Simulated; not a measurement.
# C5PH5, PBE: a self-consistent calculation at fixed positions

Program: an electronic-structure code (development build), plane waves with its own PAW datasets. The system is an isolated atom, molecule or cluster in a periodic box.

## Input

Lengths are in Å, energies in eV and positions fractional. Keys for the starting density, mixing and convergence are left out.

```yaml
crystal:
  lattice:
    - [12.589491, 0.0, 0.0]
    - [0.0, 12.958146, 0.0]
    - [0.0, 0.0, 14.310517]
  atoms:
    - { symbol: C, position: [0.430688678, 0.580034071, 0.524174648] }
    - { symbol: P, position: [0.540780807, 0.633389802, 0.456985766] }
    - { symbol: C, position: [0.474514582, 0.493953559, 0.585463695] }
    - { symbol: C, position: [0.506752603, 0.426030343, 0.631151015] }
    - { symbol: C, position: [0.580373594, 0.512475413, 0.397977313] }
    - { symbol: C, position: [0.605883083, 0.435540071, 0.359057824] }
    - { symbol: H, position: [0.371462356, 0.552635294, 0.479451528] }
    - { symbol: H, position: [0.399817544, 0.639105619, 0.56664878] }
    - { symbol: H, position: [0.616790684, 0.631603627, 0.525946608] }
    - { symbol: H, position: [0.536882503, 0.360894381, 0.673210812] }
    - { symbol: H, position: [0.628537644, 0.36546331, 0.326789188] }
kpoints:
  mp_grid: { grid: [1, 1, 1], shift: [0.0, 0.0, 0.0] }
magnetization:
  spin_polarized: false
scf:
  occupations: { method: gaussian, width: 0.016 }
  lower_state_search: "off"
hamiltonian:
  pseudopotentials: { kind: paw }
  xc: pbe
basis:
  ecutwfc: 420
```

## Result

- Free energy: -2084.8512 eV per cell, -189.5319 eV per atom (its zero depends on the PAW datasets)
- Energy extrapolated to zero smearing: -2084.8512 eV per cell
- Valence electrons: 30
- k-points at the start of the run: 1
- Spin: not polarised

Electrons near each atom are the smooth valence density's integral over a sphere (radii in Å: C 1.06, P 1.39, H 0.66). The spheres may overlap, only waves up to 11 Å⁻¹ are summed, and the values aren't ionic charges.

| Atom | Electrons |
|---|---|
| C 1 | 4.63 |
| P 2 | 5.24 |
| C 3 | 4.63 |
| C 4 | 4.58 |
| C 5 | 4.47 |
| C 6 | 4.56 |
| H 7 | 0.92 |
| H 8 | 0.92 |
| H 9 | 0.78 |
| H 10 | 0.81 |
| H 11 | 0.87 |

Long-wave Fourier components of the smooth valence density, as its integral over the cell times exp(-iG·r), in electrons:

| h k l | d, Å | Re | Im |
|---|---|---|---|
| 0 0 1 | 14.310 | -23.8 | -0.79 |
| 0 1 0 | 12.958 | -24.9 | 2.57 |
| 1 0 0 | 12.589 | -26.0 | 3.70 |
| 0 1 1 | 9.605 | 20.3 | -3.34 |
| 0 1 -1 | 9.605 | 19.0 | -4.54 |
| 1 0 1 | 9.452 | 24.8 | -2.26 |
| 1 0 -1 | 9.452 | 16.6 | -1.70 |
| 1 1 0 | 9.030 | 23.1 | -5.18 |
| 1 -1 0 | 9.030 | 20.1 | -0.70 |
| 1 1 1 | 7.636 | -22.6 | 4.77 |
| 1 1 -1 | 7.636 | -13.3 | 5.00 |
| 1 -1 1 | 7.636 | -18.8 | -1.11 |
| 1 -1 -1 | 7.636 | -13.7 | -2.69 |
| 0 0 2 | 7.155 | 10.1 | 0.58 |

This state isn't known to be the ground state.
